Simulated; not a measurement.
# F5PtRb3, PBE: a self-consistent calculation at fixed positions

Program: an electronic-structure code (development build), plane waves with its own PAW datasets. The cell is a crystal's, with a point defect. It was generated, and needn't be a real material.

## Input

Lengths are in Å, energies in eV and positions fractional. Keys for the starting density, mixing and convergence are left out.

```yaml
crystal:
  lattice:
    - [0.029938, 6.445411, 0.078575]
    - [6.287318, 0.029938, 0.122498]
    - [3.071671, 3.181896, -4.449459]
  atoms:
    - { symbol: F, position: [0.994168, 0.311107, 0.999276] }
    - { symbol: F, position: [0.319457, 0.999527, 0.979396] }
    - { symbol: F, position: [0.725539, 0.034693, 0.974148] }
    - { symbol: Pt, position: [0.002358, 0.02469, 0.975472] }
    - { symbol: F, position: [0.239332, 0.1892, 0.58241] }
    - { symbol: F, position: [0.799939, 0.790793, 0.406584] }
    - { symbol: Rb, position: [0.530304, 0.495898, 0.982271] }
    - { symbol: Rb, position: [0.745332, 0.256138, 0.509732] }
    - { symbol: Rb, position: [0.260521, 0.757661, 0.474045] }
kpoints:
  mp_grid: { grid: [4, 4, 4], shift: [0.5, 0.5, 0.5] }
magnetization:
  spin_polarized: false
scf:
  occupations: { method: fermi_dirac }
  lower_state_search: "off"
hamiltonian:
  pseudopotentials: { kind: paw }
  xc: pbe
basis:
  ecutwfc: 420
```

## Result

- Free energy: -26367.5907 eV per cell, -2929.7323 eV per atom (its zero depends on the PAW datasets)
- Energy extrapolated to zero smearing: -26367.5854 eV per cell
- Valence electrons: 80
- k-points at the start of the run: 32
- Spin: not polarised

Electrons near each atom are the smooth valence density's integral over a sphere (radii in Å: F 0.96, Pt 1.40, Rb 1.40). The spheres may overlap, only waves up to 11 Å⁻¹ are summed, and the values aren't ionic charges.

| Atom | Electrons |
|---|---|
| F 1 | 6.83 |
| F 2 | 6.72 |
| F 3 | 6.85 |
| Pt 4 | 18.13 |
| F 5 | 6.82 |
| F 6 | 6.73 |
| Rb 7 | 7.46 |
| Rb 8 | 7.52 |
| Rb 9 | 7.49 |

Long-wave Fourier components of the smooth valence density, as its integral over the cell times exp(-iG·r), in electrons:

| h k l | d, Å | Re | Im |
|---|---|---|---|
| 1 0 0 | 5.319 | 13.3 | 1.53 |
| 0 1 0 | 5.265 | 22.8 | -9.52 |
| 1 0 1 | 5.199 | 14.7 | 2.34 |
| 0 1 1 | 5.079 | 23.2 | -6.01 |
| 0 0 1 | 4.546 | 16.2 | 3.75 |
| 1 1 1 | 4.519 | 15.8 | -6.36 |
| 1 -1 0 | 4.479 | 12.3 | 3.76 |
| 1 1 0 | 3.279 | 11.2 | -7.44 |
| 2 0 1 | 3.222 | 32.6 | -0.25 |
| 1 -1 1 | 3.208 | 8.62 | 9.34 |
| 1 -1 -1 | 3.174 | 7.70 | 6.22 |
| 0 2 1 | 3.142 | 42.0 | 3.79 |
| 1 1 2 | 3.136 | 10.4 | -3.24 |
| 2 1 1 | 2.775 | -2.86 | -2.28 |

This state isn't known to be the ground state.
